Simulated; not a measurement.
# Pt4K2, PBE: a self-consistent calculation at fixed positions

Program: an electronic-structure code (development build), plane waves with its own PAW datasets. The cell is a known structure type with other elements put in, then strained and with its atoms displaced. It was generated, and needn't be a real material.

## Input

Lengths are in Å, energies in eV and positions fractional. Keys for the starting density, mixing and convergence are left out.

```yaml
crystal:
  lattice:
    - [-0.002098, 3.948592, 3.953954]
    - [3.966642, -0.025406, 3.977263]
    - [3.921051, 3.92631, 0.020185]
  atoms:
    - { symbol: Pt, position: [0.621137, 0.630203, 0.619617] }
    - { symbol: Pt, position: [0.135697, 0.618568, 0.618344] }
    - { symbol: Pt, position: [0.635984, 0.628743, 0.112647] }
    - { symbol: Pt, position: [0.608262, 0.135122, 0.628122] }
    - { symbol: K, position: [0.989555, 0.999017, 0.008749] }
    - { symbol: K, position: [0.255666, 0.236752, 0.252809] }
kpoints:
  mp_grid: { grid: [4, 4, 4], shift: [0.0, 0.0, 0.0] }
magnetization:
  spin_polarized: false
scf:
  occupations: { method: fermi_dirac }
  lower_state_search: "off"
hamiltonian:
  pseudopotentials: { kind: paw }
  xc: pbe
basis:
  ecutwfc: 420
```

## Result

- Free energy: -53168.5098 eV per cell, -8861.4183 eV per atom (its zero depends on the PAW datasets)
- Energy extrapolated to zero smearing: -53168.4312 eV per cell
- Valence electrons: 90
- k-points at the start of the run: 36
- Spin: not polarised

Electrons near each atom are the smooth valence density's integral over a sphere (radii in Å: Pt 1.40, K 1.40). The spheres may overlap, only waves up to 11 Å⁻¹ are summed, and the values aren't ionic charges.

| Atom | Electrons |
|---|---|
| Pt 1 | 16.88 |
| Pt 2 | 16.89 |
| Pt 3 | 16.88 |
| Pt 4 | 16.88 |
| K 5 | 7.95 |
| K 6 | 7.96 |

Long-wave Fourier components of the smooth valence density, as its integral over the cell times exp(-iG·r), in electrons:

| h k l | d, Å | Re | Im |
|---|---|---|---|
| 0 1 0 | 4.598 | -13.5 | 13.1 |
| 1 0 0 | 4.562 | -15.0 | 12.6 |
| 1 1 1 | 4.558 | -13.7 | -13.3 |
| 0 0 1 | 4.527 | -13.4 | 13.3 |
| 1 1 0 | 3.955 | -1.55 | 0.20 |
| 1 0 1 | 3.950 | 2.15 | 0.46 |
| 0 1 1 | 3.945 | 1.50 | -0.73 |
| 1 2 1 | 2.808 | 9.25 | 1.32 |
| 1 -1 0 | 2.808 | 9.42 | -0.77 |
| 0 1 -1 | 2.796 | 9.25 | 1.57 |
| 2 1 1 | 2.794 | 9.14 | 0.83 |
| 1 0 -1 | 2.778 | 9.25 | 4.21 |
| 1 1 2 | 2.774 | 9.19 | -0.77 |
| 0 2 1 | 2.395 | 15.7 | 15.0 |

This state isn't known to be the ground state.
